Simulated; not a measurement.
# Si4Tm2, r2SCAN: a self-consistent calculation at fixed positions

Program: an electronic-structure code (development build), plane waves with its own PAW datasets. The cell is a known structure type with other elements put in, then strained and with its atoms displaced. It was generated, and needn't be a real material.

## Input

Lengths are in Å, energies in eV and positions fractional. Keys for the starting density, mixing and convergence are left out.

```yaml
crystal:
  lattice:
    - [-0.223087, 4.007897, 0.032354]
    - [4.113922, -0.223087, -0.034218]
    - [2.001802, 1.839092, -6.944674]
  atoms:
    - { symbol: Si, position: [0.439919, 0.382274, 0.176928] }
    - { symbol: Si, position: [0.181098, 0.631535, 0.672104] }
    - { symbol: Si, position: [0.356652, 0.842023, 0.339774] }
    - { symbol: Si, position: [0.544352, 0.556445, 0.833784] }
    - { symbol: Tm, position: [0.991977, 0.014758, 0.011009] }
    - { symbol: Tm, position: [0.780166, 0.240549, 0.518816] }
kpoints:
  mp_grid: { grid: [5, 5, 3], shift: [0.0, 0.0, 0.5] }
magnetization:
  spin_polarized: false
scf:
  occupations: { method: fermi_dirac }
  lower_state_search: standard
hamiltonian:
  pseudopotentials: { kind: paw }
  xc: r2scan
basis:
  ecutwfc: 500
```

## Result

- Free energy: -28402.8201 eV per cell, -4733.8034 eV per atom (its zero depends on the PAW datasets)
- Energy extrapolated to zero smearing: -28402.5530 eV per cell
- Valence electrons: 62
- k-points at the start of the run: 38
- Spin: not polarised

Electrons near each atom are the smooth valence density's integral over a sphere (radii in Å: Si 1.40, Tm 1.40). The spheres may overlap, only waves up to 11 Å⁻¹ are summed, and the values aren't ionic charges.

| Atom | Electrons |
|---|---|
| Si 1 | 3.62 |
| Si 2 | 3.79 |
| Si 3 | 3.66 |
| Si 4 | 3.75 |
| Tm 5 | 20.94 |
| Tm 6 | 20.94 |

Long-wave Fourier components of the smooth valence density, as its integral over the cell times exp(-iG·r), in electrons:

| h k l | d, Å | Re | Im |
|---|---|---|---|
| 0 0 1 | 6.942 | -0.09 | 1.05 |
| 0 1 1 | 3.944 | 15.7 | 10.9 |
| 0 1 0 | 3.912 | 15.5 | -17.3 |
| 1 0 0 | 3.849 | 17.3 | 15.1 |
| 1 0 1 | 3.820 | 10.2 | -14.2 |
| 0 0 2 | 3.471 | 30.1 | -6.13 |
| 0 1 2 | 3.090 | 12.8 | -19.1 |
| 0 1 -1 | 3.044 | 13.2 | 15.6 |
| 1 0 -1 | 3.044 | 14.2 | -14.0 |
| 1 -1 0 | 3.028 | 0.30 | 6.37 |
| 1 0 2 | 3.001 | 22.8 | 12.9 |
| 1 -1 -1 | 2.798 | 32.1 | 0.91 |
| 1 -1 1 | 2.753 | 30.0 | -4.50 |
| 1 1 1 | 2.713 | 0.31 | 2.49 |

This state isn't known to be the ground state.
